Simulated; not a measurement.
# Rh2Pt4, a composed functional: a self-consistent calculation at fixed positions

Program: an electronic-structure code (development build), plane waves with its own PAW datasets. The cell is a known structure type with other elements put in, at an estimated volume. It was generated, and needn't be a real material.

## Input

Lengths are in Å, energies in eV and positions fractional. Keys for the starting density, mixing and convergence are left out.

```yaml
crystal:
  lattice:
    - [0.0, 3.84111452, 3.84111452]
    - [3.84111452, 0.0, 3.84111452]
    - [3.84111452, 3.84111452, 0.0]
  atoms:
    - { symbol: Rh, position: [0.0, 0.0, 0.0] }
    - { symbol: Rh, position: [0.25, 0.25, 0.25] }
    - { symbol: Pt, position: [0.625, 0.625, 0.625] }
    - { symbol: Pt, position: [0.125, 0.625, 0.625] }
    - { symbol: Pt, position: [0.625, 0.625, 0.125] }
    - { symbol: Pt, position: [0.625, 0.125, 0.625] }
kpoints:
  mp_grid: { grid: [4, 4, 4], shift: [0.0, 0.0, 0.0] }
magnetization:
  spin_polarized: false
scf:
  occupations: { method: fermi_dirac }
  lower_state_search: "off"
hamiltonian:
  pseudopotentials: { kind: paw }
  xc: { exchange: slater, correlation: lda }
basis:
  ecutwfc: 420
```

## Result

- Free energy: -61532.0003 eV per cell, -10255.3334 eV per atom (its zero depends on the PAW datasets)
- Energy extrapolated to zero smearing: -61531.7634 eV per cell
- Valence electrons: 106
- k-points at the start of the run: 8
- Spin: not polarised

Electrons near each atom are the smooth valence density's integral over a sphere (radii in Å: Rh 1.40, Pt 1.40). The spheres may overlap, only waves up to 11 Å⁻¹ are summed, and the values aren't ionic charges.

| Atom | Electrons |
|---|---|
| Rh 1 | 15.64 |
| Rh 2 | 15.64 |
| Pt 3 | 16.86 |
| Pt 4 | 16.86 |
| Pt 5 | 16.86 |
| Pt 6 | 16.86 |

Long-wave Fourier components of the smooth valence density, as its integral over the cell times exp(-iG·r), in electrons:

| h k l | d, Å | Re | Im |
|---|---|---|---|
| 1 1 1 | 4.435 | -6.34 | -6.34 |
| 0 0 1 | 4.435 | -6.34 | 6.34 |
| 0 1 0 | 4.435 | -6.34 | 6.34 |
| 1 0 0 | 4.435 | -6.34 | 6.34 |
| 1 1 2 | 2.716 | 19.4 | 0.00 |
| 1 2 1 | 2.716 | 19.4 | 0.00 |
| 1 -1 0 | 2.716 | 19.4 | 0.00 |
| 2 1 1 | 2.716 | 19.4 | 0.00 |
| 0 1 -1 | 2.716 | 19.4 | 0.00 |
| 1 0 -1 | 2.716 | 19.4 | 0.00 |
| 0 1 2 | 2.316 | 19.5 | 19.5 |
| 0 2 1 | 2.316 | 19.5 | 19.5 |
| 1 0 2 | 2.316 | 19.5 | 19.5 |
| 1 2 2 | 2.316 | 19.5 | -19.5 |

This state isn't known to be the ground state.
